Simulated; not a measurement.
# Ni4Fe2, PBE: a self-consistent calculation at fixed positions

Program: an electronic-structure code (development build), plane waves with its own PAW datasets. The cell is a known structure type with other elements put in, at an estimated volume. It was generated, and needn't be a real material.

## Input

Lengths are in Å, energies in eV and positions fractional. Keys for the starting density, mixing and convergence are left out.

```yaml
crystal:
  lattice:
    - [0.0, 0.0, 4.310413]
    - [2.645321, -2.645321, 2.155206]
    - [2.645321, 2.645321, -2.155206]
  atoms:
    - { symbol: Ni, position: [0.66, 0.5, 0.82] }
    - { symbol: Ni, position: [0.16, 0.18, 0.5] }
    - { symbol: Ni, position: [0.34, 0.5, 0.18] }
    - { symbol: Ni, position: [0.84, 0.82, 0.5] }
    - { symbol: Fe, position: [0.25, 0.0, 0.0] }
    - { symbol: Fe, position: [0.75, 0.0, 0.0] }
kpoints:
  mp_grid: { grid: [5, 5, 5], shift: [0.0, 0.5, 0.5] }
magnetization:
  spin_polarized: true
  magnetic_field: 19.09
scf:
  occupations: { method: fermi_dirac }
hamiltonian:
  pseudopotentials: { kind: paw }
  xc: pbe
basis:
  ecutwfc: 420
```

## Result

- Free energy: -32317.0808 eV per cell, -5386.1801 eV per atom (its zero depends on the PAW datasets)
- Energy extrapolated to zero smearing: -32316.9758 eV per cell
- Valence electrons: 104
- k-points at the start of the run: 63 (the crystal's symmetry wasn't imposed)
- Spin: collinear
- Total spin moment of the cell: about 6.3 μB

Electrons near each atom are the smooth valence density's integral over a sphere (radii in Å: Ni 1.38, Fe 1.40). The spheres may overlap, only waves up to 11 Å⁻¹ are summed, and the values aren't ionic charges. The spin moments are the program's own, from other spheres that don't overlap.

| Atom | Electrons | Spin moment, μB |
|---|---|---|
| Ni 1 | 18.20 | 0.62 |
| Ni 2 | 18.20 | 0.62 |
| Ni 3 | 18.20 | 0.62 |
| Ni 4 | 18.20 | 0.62 |
| Fe 5 | 17.14 | 1.89 |
| Fe 6 | 17.14 | 1.89 |

Long-wave Fourier components of the smooth valence density, as its integral over the cell times exp(-iG·r), in electrons:

| h k l | d, Å | Re | Im |
|---|---|---|---|
| 0 0 1 | 3.741 | 8.43 | 0.00 |
| 0 1 0 | 3.741 | 8.43 | 0.00 |
| 0 1 1 | 2.645 | -0.57 | 0.00 |
| 0 1 -1 | 2.645 | -0.57 | 0.00 |
| 2 1 -1 | 2.155 | 26.4 | 0.00 |
| 1 0 1 | 2.074 | -32.9 | 0.00 |
| 1 -1 0 | 2.074 | 32.9 | 0.00 |
| 1 1 1 | 2.074 | 32.9 | 0.00 |
| 1 -1 -1 | 2.074 | -32.9 | 0.00 |
| 1 0 -2 | 2.074 | 32.9 | 0.00 |
| 1 2 0 | 2.074 | -32.9 | 0.00 |
| 1 1 -2 | 2.074 | -32.9 | 0.00 |
| 1 2 -1 | 2.074 | 32.9 | 0.00 |
| 0 0 2 | 1.871 | 22.9 | 0.00 |

This state isn't known to be the ground state.
